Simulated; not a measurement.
# Ge2Pt6Na2, r2SCAN: a self-consistent calculation at fixed positions

Program: an electronic-structure code (development build), plane waves with its own PAW datasets. The cell is a known structure type with other elements put in, at an estimated volume. It was generated, and needn't be a real material.

## Input

Lengths are in Å, energies in eV and positions fractional. Keys for the starting density, mixing and convergence are left out.

```yaml
crystal:
  lattice:
    - [2.951729, 5.112541, 0.0]
    - [-2.951729, 5.112541, 0.0]
    - [0.0, 0.0, 5.857694]
  atoms:
    - { symbol: Ge, position: [0.3333, 0.3334, 0.5] }
    - { symbol: Ge, position: [0.6666, 0.6667, 0.5] }
    - { symbol: Pt, position: [0.5, 0.5, 0.2422] }
    - { symbol: Pt, position: [0.5, 0.0, 0.2422] }
    - { symbol: Pt, position: [0.0, 0.5, 0.2422] }
    - { symbol: Pt, position: [0.0, 0.5, 0.7578] }
    - { symbol: Pt, position: [0.5, 0.0, 0.7578] }
    - { symbol: Pt, position: [0.5, 0.5, 0.7578] }
    - { symbol: Na, position: [0.0, 0.0, 0.0] }
    - { symbol: Na, position: [0.0, 0.0, 0.5] }
kpoints:
  mp_grid: { grid: [4, 4, 3], shift: [0.0, 0.0, 0.5] }
magnetization:
  spin_polarized: false
scf:
  occupations: { method: fermi_dirac }
  lower_state_search: "off"
hamiltonian:
  pseudopotentials: { kind: paw }
  xc: r2scan
basis:
  ecutwfc: 500
```

## Result

- Free energy: -86805.7367 eV per cell, -8680.5737 eV per atom (its zero depends on the PAW datasets)
- Energy extrapolated to zero smearing: -86805.6969 eV per cell
- Valence electrons: 154
- k-points at the start of the run: 14
- Spin: not polarised

Electrons near each atom are the smooth valence density's integral over a sphere (radii in Å: Ge 1.40, Pt 1.40, Na 1.40). The spheres may overlap, only waves up to 11 Å⁻¹ are summed, and the values aren't ionic charges.

| Atom | Electrons |
|---|---|
| Ge 1 | 14.58 |
| Ge 2 | 14.58 |
| Pt 3 | 17.17 |
| Pt 4 | 17.17 |
| Pt 5 | 17.17 |
| Pt 6 | 17.17 |
| Pt 7 | 17.17 |
| Pt 8 | 17.17 |
| Na 9 | 8.27 |
| Na 10 | 8.21 |

Long-wave Fourier components of the smooth valence density, as its integral over the cell times exp(-iG·r), in electrons:

| h k l | d, Å | Re | Im |
|---|---|---|---|
| 0 0 1 | 5.858 | -20.2 | 0.00 |
| 0 1 0 | 5.112 | -26.3 | 0.00 |
| 1 0 0 | 5.112 | -26.3 | 0.00 |
| 1 1 0 | 5.112 | -26.3 | 0.00 |
| 0 1 1 | 3.852 | 9.70 | 0.00 |
| 0 1 -1 | 3.852 | 9.70 | 0.00 |
| 1 0 1 | 3.852 | 9.70 | 0.00 |
| 1 0 -1 | 3.852 | 9.70 | 0.00 |
| 1 1 1 | 3.852 | 9.70 | 0.00 |
| 1 1 -1 | 3.852 | 9.70 | 0.00 |
| 1 -1 0 | 2.952 | 10.6 | 0.01 |
| 1 2 0 | 2.952 | 10.6 | -0.01 |
| 2 1 0 | 2.952 | 10.6 | 0.01 |
| 0 0 2 | 2.929 | -31.2 | 0.00 |

This state isn't known to be the ground state.
